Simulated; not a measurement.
# MoFe, PBE: a self-consistent calculation at fixed positions

Program: an electronic-structure code (development build), plane waves with its own PAW datasets. The cell is a known structure type with other elements put in, then strained and with its atoms displaced. It was generated, and needn't be a real material.

## Input

Lengths are in Å, energies in eV and positions fractional. Keys for the starting density, mixing and convergence are left out.

```yaml
crystal:
  lattice:
    - [2.992061, -0.013018, 0.007777]
    - [-0.013018, 2.900366, -0.010108]
    - [0.007777, -0.010108, 2.987517]
  atoms:
    - { symbol: Mo, position: [0.010205, 0.014989, 0.001522] }
    - { symbol: Fe, position: [0.517879, 0.490353, 0.479183] }
kpoints:
  mp_grid: { grid: [6, 6, 6], shift: [0.0, 0.5, 0.5] }
magnetization:
  spin_polarized: false
scf:
  occupations: { method: fermi_dirac, width: 0.0233 }
  lower_state_search: "off"
hamiltonian:
  pseudopotentials: { kind: paw }
  xc: pbe
basis:
  ecutwfc: 420
```

## Result

- Free energy: -9435.8089 eV per cell, -4717.9044 eV per atom (its zero depends on the PAW datasets)
- Energy extrapolated to zero smearing: -9435.8035 eV per cell
- Valence electrons: 30
- k-points at the start of the run: 108
- Spin: not polarised

Electrons near each atom are the smooth valence density's integral over a sphere (radii in Å: Mo 1.40, Fe 1.40). The spheres may overlap, only waves up to 11 Å⁻¹ are summed, and the values aren't ionic charges.

| Atom | Electrons |
|---|---|
| Mo 1 | 12.95 |
| Fe 2 | 16.29 |

Long-wave Fourier components of the smooth valence density, as its integral over the cell times exp(-iG·r), in electrons:

| h k l | d, Å | Re | Im |
|---|---|---|---|
| 1 0 0 | 2.992 | -3.70 | 0.80 |
| 0 0 1 | 2.987 | -3.67 | -1.59 |
| 0 1 0 | 2.900 | -3.84 | -1.41 |
| 1 0 1 | 2.119 | 13.6 | -0.19 |
| 1 0 -1 | 2.109 | 13.3 | -2.38 |
| 1 -1 0 | 2.092 | 13.3 | -1.36 |
| 0 1 -1 | 2.088 | 13.3 | -1.00 |
| 0 1 1 | 2.074 | 13.1 | 1.18 |
| 1 1 0 | 2.073 | 13.2 | -1.17 |
| 1 -1 1 | 1.720 | -3.88 | 0.36 |
| 1 -1 -1 | 1.707 | -3.56 | 2.21 |
| 1 1 -1 | 1.704 | -3.79 | 0.81 |
| 1 1 1 | 1.702 | -3.89 | -1.06 |
| 2 0 0 | 1.496 | 7.87 | -1.59 |

This state isn't known to be the ground state.
